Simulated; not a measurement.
# Co4Zr4Ge4, a composed functional: a self-consistent calculation at fixed positions

Program: an electronic-structure code (development build), plane waves with its own PAW datasets. The cell is a known structure type with other elements put in, then strained and with its atoms displaced. It was generated, and needn't be a real material.

## Input

Lengths are in Å, energies in eV and positions fractional. Keys for the starting density, mixing and convergence are left out.

```yaml
crystal:
  lattice:
    - [6.289087, 0.001041, -0.011428]
    - [0.000621, 3.785095, -0.002091]
    - [-0.013156, -0.004031, 7.235142]
  atoms:
    - { symbol: Co, position: [0.166344, 0.259983, 0.065817] }
    - { symbol: Co, position: [0.371191, 0.770873, 0.5776] }
    - { symbol: Co, position: [0.667142, 0.273464, 0.428603] }
    - { symbol: Co, position: [0.85985, 0.757158, 0.944979] }
    - { symbol: Zr, position: [0.031378, 0.279767, 0.681595] }
    - { symbol: Zr, position: [0.499885, 0.747658, 0.181158] }
    - { symbol: Zr, position: [0.531346, 0.272466, 0.811857] }
    - { symbol: Zr, position: [0.950675, 0.738401, 0.317107] }
    - { symbol: Ge, position: [0.262956, 0.255318, 0.387281] }
    - { symbol: Ge, position: [0.230893, 0.75804, 0.880583] }
    - { symbol: Ge, position: [0.741633, 0.225452, 0.104481] }
    - { symbol: Ge, position: [0.75404, 0.735169, 0.630588] }
kpoints:
  mp_grid: { grid: [3, 5, 3], shift: [0.0, 0.0, 0.5] }
magnetization:
  spin_polarized: false
scf:
  occupations: { method: fermi_dirac }
  lower_state_search: "off"
hamiltonian:
  pseudopotentials: { kind: paw }
  xc:
    exchange: { pbe: { weight: 1.0, kappa: 1.192, mu: 0.1056 } }
    correlation: pbe
basis:
  ecutwfc: 420
```

## Result

- Free energy: -53731.6084 eV per cell, -4477.6340 eV per atom (its zero depends on the PAW datasets)
- Energy extrapolated to zero smearing: -53731.4463 eV per cell
- Valence electrons: 172
- k-points at the start of the run: 23
- Spin: not polarised

Electrons near each atom are the smooth valence density's integral over a sphere (radii in Å: Co 1.39, Zr 1.40, Ge 1.40). The spheres may overlap, only waves up to 11 Å⁻¹ are summed, and the values aren't ionic charges.

| Atom | Electrons |
|---|---|
| Co 1 | 16.92 |
| Co 2 | 17.01 |
| Co 3 | 17.06 |
| Co 4 | 17.16 |
| Zr 5 | 10.36 |
| Zr 6 | 10.33 |
| Zr 7 | 10.37 |
| Zr 8 | 10.24 |
| Ge 9 | 13.48 |
| Ge 10 | 13.62 |
| Ge 11 | 13.86 |
| Ge 12 | 13.73 |

Long-wave Fourier components of the smooth valence density, as its integral over the cell times exp(-iG·r), in electrons:

| h k l | d, Å | Re | Im |
|---|---|---|---|
| 0 0 1 | 7.235 | 1.94 | 1.68 |
| 1 0 0 | 6.289 | -1.11 | 3.95 |
| 1 0 -1 | 4.755 | 15.7 | -2.21 |
| 1 0 1 | 4.738 | 21.6 | -0.17 |
| 0 1 0 | 3.785 | -2.78 | 0.27 |
| 0 0 2 | 3.618 | 21.2 | -2.33 |
| 0 1 -1 | 3.355 | 27.8 | 1.51 |
| 0 1 1 | 3.352 | -22.0 | 0.76 |
| 1 1 0 | 3.244 | -3.81 | 0.40 |
| 1 -1 0 | 3.243 | 1.94 | -3.21 |
| 2 0 0 | 3.144 | -32.5 | 0.78 |
| 1 0 -2 | 3.141 | -2.81 | -3.63 |
| 1 0 2 | 3.131 | 6.85 | 3.90 |
| 1 1 -1 | 2.963 | -8.51 | 7.03 |

This state isn't known to be the ground state.
